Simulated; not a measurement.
# W, PBE: a self-consistent calculation at fixed positions

Program: an electronic-structure code (development build), plane waves with its own PAW datasets. The system is an isolated atom, molecule or cluster in a periodic box.

## Input

Lengths are in Å, energies in eV and positions fractional. Keys for the starting density, mixing and convergence are left out.

```yaml
crystal:
  lattice:
    - [9.511745, 0.0, 0.0]
    - [0.0, 9.925174, 0.0]
    - [0.0, 0.0, 10.037368]
  atoms:
    - { symbol: W, position: [0.5, 0.5, 0.5], spin: 4.0 }
kpoints:
  mp_grid: { grid: [1, 1, 1], shift: [0.0, 0.0, 0.0] }
magnetization:
  spin_polarized: true
scf:
  occupations: { method: gaussian, width: 0.155 }
hamiltonian:
  pseudopotentials: { kind: paw }
  xc: pbe
basis:
  ecutwfc: 420
```

## Result

- Free energy: -10376.4334 eV per cell, -10376.4334 eV per atom (its zero depends on the PAW datasets)
- Energy extrapolated to zero smearing: -10376.4334 eV per cell
- Valence electrons: 14
- k-points at the start of the run: 1
- Spin: collinear
- Total spin moment of the cell: about 6.0 μB

Electrons near each atom are the smooth valence density's integral over a sphere (radii in Å: W 1.40). The spheres may overlap, only waves up to 11 Å⁻¹ are summed, and the values aren't ionic charges. The spin moments are the program's own, from other spheres that don't overlap.

| Atom | Electrons | Spin moment, μB |
|---|---|---|
| W 1 | 12.05 | 5.99 |

Long-wave Fourier components of the smooth valence density, as its integral over the cell times exp(-iG·r), in electrons:

| h k l | d, Å | Re | Im |
|---|---|---|---|
| 0 0 1 | 10.037 | -13.1 | 0.00 |
| 0 1 0 | 9.925 | -13.1 | 0.00 |
| 1 0 0 | 9.512 | -13.0 | 0.00 |
| 0 1 1 | 7.058 | 12.2 | 0.00 |
| 0 1 -1 | 7.058 | 12.2 | 0.00 |
| 1 0 1 | 6.904 | 12.2 | 0.00 |
| 1 0 -1 | 6.904 | 12.2 | 0.00 |
| 1 1 0 | 6.867 | 12.2 | 0.00 |
| 1 -1 0 | 6.867 | 12.2 | 0.00 |
| 1 1 1 | 5.668 | -11.4 | 0.00 |
| 1 1 -1 | 5.668 | -11.4 | 0.00 |
| 1 -1 1 | 5.668 | -11.4 | 0.00 |
| 1 -1 -1 | 5.668 | -11.4 | 0.00 |
| 0 0 2 | 5.019 | 10.9 | 0.00 |

This state isn't known to be the ground state.
